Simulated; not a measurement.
# O12Ge3Au4, r2SCAN: a self-consistent calculation at fixed positions

Program: an electronic-structure code (development build), plane waves with its own PAW datasets. The cell is a crystal's, with a point defect. It was generated, and needn't be a real material.

## Input

Lengths are in Å, energies in eV and positions fractional. Keys for the starting density, mixing and convergence are left out.

```yaml
crystal:
  lattice:
    - [4.971007, -0.002502, 0.006876]
    - [-0.004431, 8.794016, -0.035598]
    - [0.008394, -0.024542, 6.086284]
  atoms:
    - { symbol: O, position: [0.804199, 0.153291, 0.243593] }
    - { symbol: O, position: [0.800679, 0.145596, 0.748024] }
    - { symbol: O, position: [0.198413, 0.651603, 0.239674] }
    - { symbol: O, position: [0.173468, 0.650908, 0.742773] }
    - { symbol: O, position: [0.3094, 0.00122, 0.011034] }
    - { symbol: O, position: [0.319872, 0.003136, 0.509631] }
    - { symbol: O, position: [0.698492, 0.507469, 0.006835] }
    - { symbol: O, position: [0.694541, 0.489473, 0.499423] }
    - { symbol: Ge, position: [0.071385, 0.007997, 0.256677] }
    - { symbol: Ge, position: [0.085538, 0.002419, 0.744756] }
    - { symbol: Ge, position: [0.92686, 0.508984, 0.248829] }
    - { symbol: Au, position: [0.502447, 0.253716, 0.999533] }
    - { symbol: Au, position: [0.515914, 0.260343, 0.509538] }
    - { symbol: Au, position: [0.499298, 0.743197, 0.005622] }
    - { symbol: Au, position: [0.501125, 0.759171, 0.493848] }
    - { symbol: O, position: [0.824908, 0.85233, 0.265351] }
    - { symbol: O, position: [0.796179, 0.841187, 0.779268] }
    - { symbol: O, position: [0.201091, 0.337684, 0.243436] }
    - { symbol: O, position: [0.184679, 0.341162, 0.744444] }
kpoints:
  mp_grid: { grid: [4, 2, 3], shift: [0.0, 0.0, 0.0] }
magnetization:
  spin_polarized: false
scf:
  occupations: { method: tetrahedron }
  lower_state_search: "off"
hamiltonian:
  pseudopotentials: { kind: paw }
  xc: r2scan
basis:
  ecutwfc: 500
```

## Result

- Free energy: -72354.6645 eV per cell, -3808.1402 eV per atom (its zero depends on the PAW datasets)
- Valence electrons: 190
- k-points at the start of the run: 14
- Spin: not polarised

Electrons near each atom are the smooth valence density's integral over a sphere (radii in Å: O 0.95, Ge 1.40, Au 1.40). The spheres may overlap, only waves up to 11 Å⁻¹ are summed, and the values aren't ionic charges.

| Atom | Electrons |
|---|---|
| O 1 | 5.59 |
| O 2 | 5.55 |
| O 3 | 5.58 |
| O 4 | 5.23 |
| O 5 | 5.63 |
| O 6 | 5.65 |
| O 7 | 5.52 |
| O 8 | 5.49 |
| Ge 9 | 13.70 |
| Ge 10 | 13.44 |
| Ge 11 | 13.53 |
| Au 12 | 17.52 |
| Au 13 | 17.54 |
| Au 14 | 17.54 |
| Au 15 | 17.52 |
| O 16 | 5.58 |
| O 17 | 5.48 |
| O 18 | 5.49 |
| O 19 | 5.27 |

Long-wave Fourier components of the smooth valence density, as its integral over the cell times exp(-iG·r), in electrons:

| h k l | d, Å | Re | Im |
|---|---|---|---|
| 0 1 0 | 8.794 | 12.1 | -0.58 |
| 0 0 1 | 6.086 | 0.00 | -12.8 |
| 0 1 -1 | 5.024 | -3.69 | -10.5 |
| 0 1 1 | 4.986 | 0.43 | 12.4 |
| 1 0 0 | 4.971 | -23.4 | -3.24 |
| 0 2 0 | 4.397 | -19.2 | -0.42 |
| 1 -1 0 | 4.329 | 9.31 | -13.2 |
| 1 1 0 | 4.326 | 10.5 | -12.1 |
| 1 0 1 | 3.855 | 4.53 | -10.0 |
| 1 0 -1 | 3.845 | -4.92 | 8.88 |
| 0 2 -1 | 3.578 | 0.45 | 5.63 |
| 0 2 1 | 3.550 | -2.69 | -14.6 |
| 1 -1 1 | 3.538 | -0.60 | 8.02 |
| 1 1 -1 | 3.528 | 3.66 | -6.76 |

This state isn't known to be the ground state.
